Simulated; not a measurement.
# Co2CrGa, LDA with spin-orbit coupling: a self-consistent calculation at fixed positions

Program: an electronic-structure code (development build), plane waves with its own PAW datasets. The cell is a known structure type with other elements put in, at an estimated volume, with no exact symmetry. It was generated, and needn't be a real material.

## Input

Lengths are in Å, energies in eV and positions fractional. Keys for the starting density, mixing and convergence are left out.

```yaml
crystal:
  lattice:
    - [0.000431, 2.900707, 2.891338]
    - [2.900125, -0.003089, 2.894858]
    - [2.904283, 2.908385, -0.007247]
  atoms:
    - { symbol: Co, position: [0.257914, 0.237596, 0.21536], spin: 2.12, spin_axis: [0.0, 0.0, 1.0] }
    - { symbol: Co, position: [0.79852, 0.724752, 0.78076], spin: 2.12, spin_axis: [0.79934, 0.0, 0.60088] }
    - { symbol: Cr, position: [0.959434, 0.97387, 0.013964], spin: 2.12, spin_axis: [0.96061, 0.0, -0.2779] }
    - { symbol: Ga, position: [0.497061, 0.484914, 0.501911] }
kpoints:
  mp_grid: { grid: [5, 5, 5], shift: [0.0, 0.0, 0.0] }
magnetization:
  noncollinear: true
  spin_orbit: true
scf:
  occupations: { method: cold, width: 0.1098 }
hamiltonian:
  pseudopotentials: { kind: paw_fr }
  xc: lda
basis:
  ecutwfc: 420
```

## Result

The moments were held by a constraint that the input above leaves out: spin_locking {"lock_directions": true}.

- Free energy: -17155.8544 eV per cell, -4288.9636 eV per atom (its zero depends on the PAW datasets)
- Energy extrapolated to zero smearing: -17155.8543 eV per cell
- Valence electrons: 61
- k-points at the start of the run: 125
- Spin: spinor wavefunctions
- Total spin moment of the cell: about (1.8, 0.0, -0.1) μB

Electrons near each atom are the smooth valence density's integral over a sphere (radii in Å: Co 1.39, Cr 1.40, Ga 1.40). The spheres may overlap, only waves up to 11 Å⁻¹ are summed, and the values aren't ionic charges. The spin moments are the program's own, under a smooth weight round each atom that overlaps its neighbours', so an atom can show some of a neighbour's spin and they needn't add up to the total.

| Atom | Electrons | Spin moment (x, y, z), μB |
|---|---|---|
| Co 1 | 16.93 | 0.03, 0.00, 0.00 |
| Co 2 | 17.04 | 0.40, 0.00, 0.26 |
| Cr 3 | 13.67 | 1.24, 0.00, -0.35 |
| Ga 4 | 12.44 | 0.00, 0.00, 0.00 |

Long-wave Fourier components of the smooth valence density, as the integral over the cell of the density times exp(-iG·r), in electrons:

| h k l | d, Å | Re | Im |
|---|---|---|---|
| 0 0 1 | 3.358 | 5.84 | -0.70 |
| 0 1 0 | 3.351 | -0.76 | 0.60 |
| 1 1 1 | 3.347 | -7.81 | 2.67 |
| 1 0 0 | 3.346 | 3.43 | 1.76 |
| 1 0 1 | 2.906 | -5.15 | 5.49 |
| 0 1 1 | 2.902 | -6.23 | -1.76 |
| 1 1 0 | 2.897 | -7.44 | 6.26 |
| 0 1 -1 | 2.055 | 32.4 | 4.44 |
| 1 1 2 | 2.055 | 30.7 | 1.65 |
| 1 -1 0 | 2.052 | 32.1 | -5.53 |
| 1 0 -1 | 2.051 | 32.5 | -1.18 |
| 1 2 1 | 2.049 | 31.6 | 5.90 |
| 2 1 1 | 2.048 | 29.9 | 0.59 |
| 1 0 2 | 1.754 | -9.19 | 1.84 |
